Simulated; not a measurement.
# La2Co2AlSi, a composed functional: a self-consistent calculation at fixed positions

Program: an electronic-structure code (development build), plane waves with its own PAW datasets. The cell is a known structure type with other elements put in, at an estimated volume. It was generated, and needn't be a real material.

## Input

Lengths are in Å, energies in eV and positions fractional. Keys for the starting density, mixing and convergence are left out.

```yaml
crystal:
  lattice:
    - [-2.152867, 3.146949, 4.677641]
    - [4.305734, 0.0, 0.0]
    - [2.152867, 3.146949, -4.677641]
  atoms:
    - { symbol: La, position: [0.18923, 0.68923, 0.81077] }
    - { symbol: La, position: [0.81077, 0.31077, 0.18923] }
    - { symbol: Co, position: [0.29332, 0.0, 0.29332] }
    - { symbol: Co, position: [0.70668, 0.0, 0.70668] }
    - { symbol: Al, position: [0.5, 0.5, 0.5] }
    - { symbol: Si, position: [0.0, 0.0, 0.0] }
kpoints:
  mp_grid: { grid: [4, 5, 4], shift: [0.0, 0.5, 0.0] }
magnetization:
  spin_polarized: false
scf:
  occupations: { method: fermi_dirac }
  lower_state_search: "off"
hamiltonian:
  pseudopotentials: { kind: paw }
  xc: { exchange: slater, correlation: pbe }
basis:
  ecutwfc: 420
```

## Result

- Free energy: -23184.4193 eV per cell, -3864.0699 eV per atom (its zero depends on the PAW datasets)
- Energy extrapolated to zero smearing: -23184.3473 eV per cell
- Valence electrons: 63
- k-points at the start of the run: 27
- Spin: not polarised

Electrons near each atom are the smooth valence density's integral over a sphere (radii in Å: La 1.40, Co 1.39, Al 1.40, Si 1.40). The spheres may overlap, only waves up to 11 Å⁻¹ are summed, and the values aren't ionic charges.

| Atom | Electrons |
|---|---|
| La 1 | 8.22 |
| La 2 | 8.22 |
| Co 3 | 17.10 |
| Co 4 | 17.10 |
| Al 5 | 2.11 |
| Si 6 | 5.40 |

Long-wave Fourier components of the smooth valence density, as its integral over the cell times exp(-iG·r), in electrons:

| h k l | d, Å | Re | Im |
|---|---|---|---|
| 0 0 1 | 5.222 | -1.62 | 0.00 |
| 1 0 0 | 5.222 | -1.62 | 0.00 |
| 1 0 -1 | 4.678 | 24.0 | 0.00 |
| 0 1 0 | 3.911 | 24.8 | 0.00 |
| 1 -1 -1 | 3.911 | 24.8 | 0.00 |
| 0 1 1 | 3.554 | -15.0 | 0.00 |
| 1 -1 0 | 3.554 | -15.0 | 0.00 |
| 1 0 1 | 3.147 | -11.7 | 0.00 |
| 0 1 -1 | 2.830 | -0.04 | 0.00 |
| 1 1 0 | 2.830 | -0.04 | 0.00 |
| 1 -1 -2 | 2.830 | -0.04 | 0.00 |
| 2 -1 -1 | 2.830 | -0.04 | 0.00 |
| 1 0 -2 | 2.794 | -12.2 | 0.00 |
| 2 0 -1 | 2.794 | -12.2 | 0.00 |

This state isn't known to be the ground state.
